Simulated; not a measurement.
# Ti2Ge2Tb2, PBE +U: a self-consistent calculation at fixed positions

Program: an electronic-structure code (development build), plane waves with its own PAW datasets. The cell is strained, with displaced atoms. It was generated, and needn't be a real material.

## Input

Lengths are in Å, energies in eV and positions fractional. Keys for the starting density, mixing and convergence are left out.

```yaml
crystal:
  lattice:
    - [4.154751, -0.035355, 0.004959]
    - [-0.035355, 4.025781, -0.023671]
    - [0.009375, -0.044746, 7.570458]
  atoms:
    - { symbol: Ti, position: [0.716371, 0.254953, 0.035693], spin: 1.0 }
    - { symbol: Ti, position: [0.269804, 0.796504, 0.056096], spin: 1.0 }
    - { symbol: Ge, position: [0.223762, 0.240821, 0.25278] }
    - { symbol: Ge, position: [0.830089, 0.72942, 0.748375] }
    - { symbol: Tb, position: [0.206158, 0.268641, 0.60833], spin: 6.0 }
    - { symbol: Tb, position: [0.726396, 0.772756, 0.328419], spin: 6.0 }
kpoints:
  mp_grid: { grid: [4, 5, 3], shift: [0.0, 0.5, 0.5] }
magnetization:
  spin_polarized: true
scf:
  occupations: { method: fermi_dirac }
hamiltonian:
  pseudopotentials: { kind: paw }
  xc: pbe
  hubbard:
    projectors: all-electron-ortho-atomic
    sites:
      - { species: Tb, l: f, u: 4.28, j: 0.9 }
      - { species: Ti, l: d, u: 5.0, j: 0.46 }
basis:
  ecutwfc: 420
```

## Result

- Free energy: -33470.1956 eV per cell, -5578.3659 eV per atom (its zero depends on the PAW datasets)
- Energy extrapolated to zero smearing: -33470.1357 eV per cell
- Valence electrons: 90
- k-points at the start of the run: 31
- Spin: collinear
- Total spin moment of the cell: about 17.1 μB

Electrons near each atom are the smooth valence density's integral over a sphere (radii in Å: Ti 1.40, Ge 1.40, Tb 1.40). The spheres may overlap, only waves up to 11 Å⁻¹ are summed, and the values aren't ionic charges. The spin moments are the program's own, from other spheres that don't overlap.

| Atom | Electrons | Spin moment, μB |
|---|---|---|
| Ti 1 | 10.92 | 1.55 |
| Ti 2 | 11.06 | 1.35 |
| Ge 3 | 13.56 | -0.06 |
| Ge 4 | 13.00 | -0.08 |
| Tb 5 | 16.82 | 6.07 |
| Tb 6 | 16.95 | 6.26 |

Long-wave Fourier components of the smooth valence density, as its integral over the cell times exp(-iG·r), in electrons:

| h k l | d, Å | Re | Im |
|---|---|---|---|
| 0 0 1 | 7.570 | -1.04 | -10.6 |
| 1 0 0 | 4.154 | 6.16 | -0.97 |
| 0 1 0 | 4.025 | 1.87 | -0.46 |
| 0 0 2 | 3.785 | -12.5 | -11.1 |
| 1 0 1 | 3.645 | -6.38 | 12.2 |
| 1 0 -1 | 3.638 | -2.92 | -4.22 |
| 0 1 -1 | 3.571 | 3.22 | 8.82 |
| 0 1 1 | 3.537 | 1.38 | -1.99 |
| 1 -1 0 | 2.916 | 24.3 | 0.01 |
| 1 1 0 | 2.866 | -26.7 | -2.06 |
| 1 0 2 | 2.801 | -26.7 | -9.22 |
| 1 0 -2 | 2.795 | 13.6 | -3.12 |
| 0 1 -2 | 2.774 | 18.4 | -10.5 |
| 0 1 2 | 2.741 | -16.5 | -7.80 |

This state isn't known to be the ground state. An open f shell has many self-consistent states, and a run often ends in a higher one.
